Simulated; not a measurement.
# H2Hf, r2SCAN: a self-consistent calculation at fixed positions

Program: an electronic-structure code (development build), plane waves with its own PAW datasets. The cell matches entry 2310961 of the Crystallography Open Database, at 1.022 times its volume per atom.

## Input

Lengths are in Å, energies in eV and positions fractional. Keys for the starting density, mixing and convergence are left out.

```yaml
crystal:
  lattice:
    - [-1.751804, 1.751804, 2.196555]
    - [1.751804, -1.751804, 2.196555]
    - [1.751804, 1.751804, -2.196555]
  atoms:
    - { symbol: H, position: [0.75, 0.25, 0.5] }
    - { symbol: H, position: [0.25, 0.75, 0.5] }
    - { symbol: Hf, position: [0.0, 0.0, 0.0] }
kpoints:
  mp_grid: { grid: [7, 7, 7], shift: [0.0, 0.0, 0.0] }
magnetization:
  spin_polarized: false
scf:
  occupations: { method: fermi_dirac }
  lower_state_search: "off"
hamiltonian:
  pseudopotentials: { kind: paw }
  xc: r2scan
basis:
  ecutwfc: 500
```

## Result

- Free energy: -15766.5431 eV per cell, -5255.5144 eV per atom (its zero depends on the PAW datasets)
- Energy extrapolated to zero smearing: -15766.5335 eV per cell
- Valence electrons: 28
- k-points at the start of the run: 40
- Spin: not polarised

Electrons near each atom are the smooth valence density's integral over a sphere (radii in Å: H 0.66, Hf 1.40). The spheres may overlap, only waves up to 11 Å⁻¹ are summed, and the values aren't ionic charges.

| Atom | Electrons |
|---|---|
| H 1 | 0.74 |
| H 2 | 0.74 |
| Hf 3 | 24.07 |

Long-wave Fourier components of the smooth valence density, as its integral over the cell times exp(-iG·r), in electrons:

| h k l | d, Å | Re | Im |
|---|---|---|---|
| 0 1 0 | 2.739 | 16.3 | 0.00 |
| 0 1 -1 | 2.739 | 16.3 | 0.00 |
| 1 0 0 | 2.739 | 16.3 | 0.00 |
| 1 0 -1 | 2.739 | 16.3 | 0.00 |
| 0 0 1 | 2.477 | 13.9 | 0.00 |
| 1 -1 0 | 2.477 | 13.9 | 0.00 |
| 1 1 -1 | 2.197 | 12.4 | 0.00 |
| 1 -1 1 | 1.752 | 11.0 | 0.00 |
| 1 -1 -1 | 1.752 | 11.0 | 0.00 |
| 0 2 -1 | 1.644 | 9.98 | 0.00 |
| 1 1 0 | 1.644 | 9.98 | 0.00 |
| 1 1 -2 | 1.644 | 9.98 | 0.00 |
| 2 0 -1 | 1.644 | 9.98 | 0.00 |
| 0 1 1 | 1.476 | 7.59 | 0.00 |

This state isn't known to be the ground state.
